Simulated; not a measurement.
# Ge8Rh8Y, r2SCAN: a self-consistent calculation at fixed positions

Program: an electronic-structure code (development build), plane waves with its own PAW datasets. The system is an isolated atom, molecule or cluster in a periodic box.

## Input

Lengths are in Å, energies in eV and positions fractional. Keys for the starting density, mixing and convergence are left out.

```yaml
crystal:
  lattice:
    - [14.749084, 0.0, 0.0]
    - [0.0, 14.562628, 0.0]
    - [0.0, 0.0, 14.802445]
  atoms:
    - { symbol: Ge, position: [0.345505831, 0.387588988, 0.400743728] }
    - { symbol: Ge, position: [0.417881584, 0.303554537, 0.533057675] }
    - { symbol: Rh, position: [0.580934181, 0.306472725, 0.553108501] }
    - { symbol: Rh, position: [0.454305373, 0.373609536, 0.673822805] }
    - { symbol: Ge, position: [0.328731219, 0.612403576, 0.559794078] }
    - { symbol: Rh, position: [0.299717039, 0.544164706, 0.41958129] }
    - { symbol: Ge, position: [0.402739034, 0.533000262, 0.687018195] }
    - { symbol: Rh, position: [0.561531579, 0.533893789, 0.701363406] }
    - { symbol: Ge, position: [0.590522609, 0.473645086, 0.321135433] }
    - { symbol: Rh, position: [0.432670118, 0.468364492, 0.298636594] }
    - { symbol: Ge, position: [0.669391867, 0.390045837, 0.439718248] }
    - { symbol: Rh, position: [0.700282961, 0.462907902, 0.586669931] }
    - { symbol: Ge, position: [0.569993546, 0.696445463, 0.46552333] }
    - { symbol: Rh, position: [0.542822457, 0.624818324, 0.330312902] }
    - { symbol: Rh, position: [0.408232314, 0.691810295, 0.455005833] }
    - { symbol: "Y", position: [0.491910043, 0.49812933, 0.498755179] }
    - { symbol: Ge, position: [0.646256567, 0.61853423, 0.594538704] }
kpoints:
  mp_grid: { grid: [1, 1, 1], shift: [0.0, 0.0, 0.0] }
magnetization:
  spin_polarized: false
scf:
  occupations: { method: fermi_dirac }
  lower_state_search: "off"
hamiltonian:
  pseudopotentials: { kind: paw }
  xc: r2scan
basis:
  ecutwfc: 500
```

## Result

- Free energy: -89589.4930 eV per cell, -5269.9702 eV per atom (its zero depends on the PAW datasets)
- Energy extrapolated to zero smearing: -89589.1817 eV per cell
- Valence electrons: 259
- k-points at the start of the run: 1
- Spin: not polarised

Electrons near each atom are the smooth valence density's integral over a sphere (radii in Å: Ge 1.40, Rh 1.40, Y 1.40). The spheres may overlap, only waves up to 11 Å⁻¹ are summed, and the values aren't ionic charges.

| Atom | Electrons |
|---|---|
| Ge 1 | 13.09 |
| Ge 2 | 12.99 |
| Rh 3 | 16.11 |
| Rh 4 | 16.13 |
| Ge 5 | 13.20 |
| Rh 6 | 16.19 |
| Ge 7 | 13.02 |
| Rh 8 | 16.17 |
| Ge 9 | 13.15 |
| Rh 10 | 16.22 |
| Ge 11 | 12.95 |
| Rh 12 | 16.10 |
| Ge 13 | 13.10 |
| Rh 14 | 16.24 |
| Rh 15 | 16.24 |
| Y 16 | 8.83 |
| Ge 17 | 13.02 |

Long-wave Fourier components of the smooth valence density, as its integral over the cell times exp(-iG·r), in electrons:

| h k l | d, Å | Re | Im |
|---|---|---|---|
| 0 0 1 | 14.802 | -183 | 1.29 |
| 1 0 0 | 14.749 | -188 | -4.26 |
| 0 1 0 | 14.563 | -188 | 1.76 |
| 1 0 1 | 10.448 | 114 | 1.94 |
| 1 0 -1 | 10.448 | 139 | 4.13 |
| 0 1 1 | 10.381 | 135 | -2.12 |
| 0 1 -1 | 10.381 | 113 | -1.35 |
| 1 1 0 | 10.363 | 139 | 1.57 |
| 1 -1 0 | 10.363 | 126 | 3.85 |
| 1 1 1 | 8.489 | -93.8 | -0.20 |
| 1 1 -1 | 8.489 | -87.6 | -0.97 |
| 1 -1 1 | 8.489 | -45.4 | -2.63 |
| 1 -1 -1 | 8.489 | -97.1 | -2.82 |
| 0 0 2 | 7.401 | 41.9 | 0.11 |

This state isn't known to be the ground state.
